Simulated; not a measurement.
# Hg2Pr, a composed functional: a self-consistent calculation at fixed positions

Program: an electronic-structure code (development build), plane waves with its own PAW datasets. The cell is a known structure type with other elements put in, at an estimated volume. It was generated, and needn't be a real material.

## Input

Lengths are in Å, energies in eV and positions fractional. Keys for the starting density, mixing and convergence are left out.

```yaml
crystal:
  lattice:
    - [5.105763, 0.0, 0.0]
    - [-2.552881, 4.421724, 0.0]
    - [0.0, 0.0, 3.487875]
  atoms:
    - { symbol: Hg, position: [0.3333, 0.6667, 0.43] }
    - { symbol: Hg, position: [0.6667, 0.3333, 0.57] }
    - { symbol: Pr, position: [0.0, 0.0, 0.0] }
kpoints:
  mp_grid: { grid: [4, 4, 5], shift: [0.0, 0.0, 0.0] }
magnetization:
  spin_polarized: false
scf:
  occupations: { method: fermi_dirac }
  lower_state_search: "off"
hamiltonian:
  pseudopotentials: { kind: paw }
  xc:
    exchange: { pbe: { weight: 1.0, kappa: 0.675, mu: 0.2043 } }
    correlation: pbe
basis:
  ecutwfc: 420
```

## Result

- Free energy: -34483.8367 eV per cell, -11494.6122 eV per atom (its zero depends on the PAW datasets)
- Energy extrapolated to zero smearing: -34483.5863 eV per cell
- Valence electrons: 53
- k-points at the start of the run: 27
- Spin: not polarised

Electrons near each atom are the smooth valence density's integral over a sphere (radii in Å: Hg 1.40, Pr 1.40). The spheres may overlap, only waves up to 11 Å⁻¹ are summed, and the values aren't ionic charges.

| Atom | Electrons |
|---|---|
| Hg 1 | 18.61 |
| Hg 2 | 18.61 |
| Pr 3 | 10.39 |

Long-wave Fourier components of the smooth valence density, as its integral over the cell times exp(-iG·r), in electrons:

| h k l | d, Å | Re | Im |
|---|---|---|---|
| 0 1 0 | 4.422 | -7.45 | 0.00 |
| 1 0 0 | 4.422 | -7.45 | 0.00 |
| 1 -1 0 | 4.422 | -7.47 | 0.00 |
| 0 0 1 | 3.488 | -18.6 | 0.00 |
| 0 1 1 | 2.739 | 23.7 | 0.00 |
| 0 1 -1 | 2.739 | 6.72 | 0.00 |
| 1 0 1 | 2.739 | 6.72 | 0.00 |
| 1 0 -1 | 2.739 | 23.7 | 0.00 |
| 1 -1 1 | 2.739 | 23.7 | 0.00 |
| 1 -1 -1 | 2.739 | 6.73 | 0.00 |
| 1 1 0 | 2.553 | 25.7 | 0.00 |
| 1 -2 0 | 2.553 | 25.7 | 0.00 |
| 2 -1 0 | 2.553 | 25.7 | 0.00 |
| 0 2 0 | 2.211 | -5.70 | 0.00 |

This state isn't known to be the ground state.
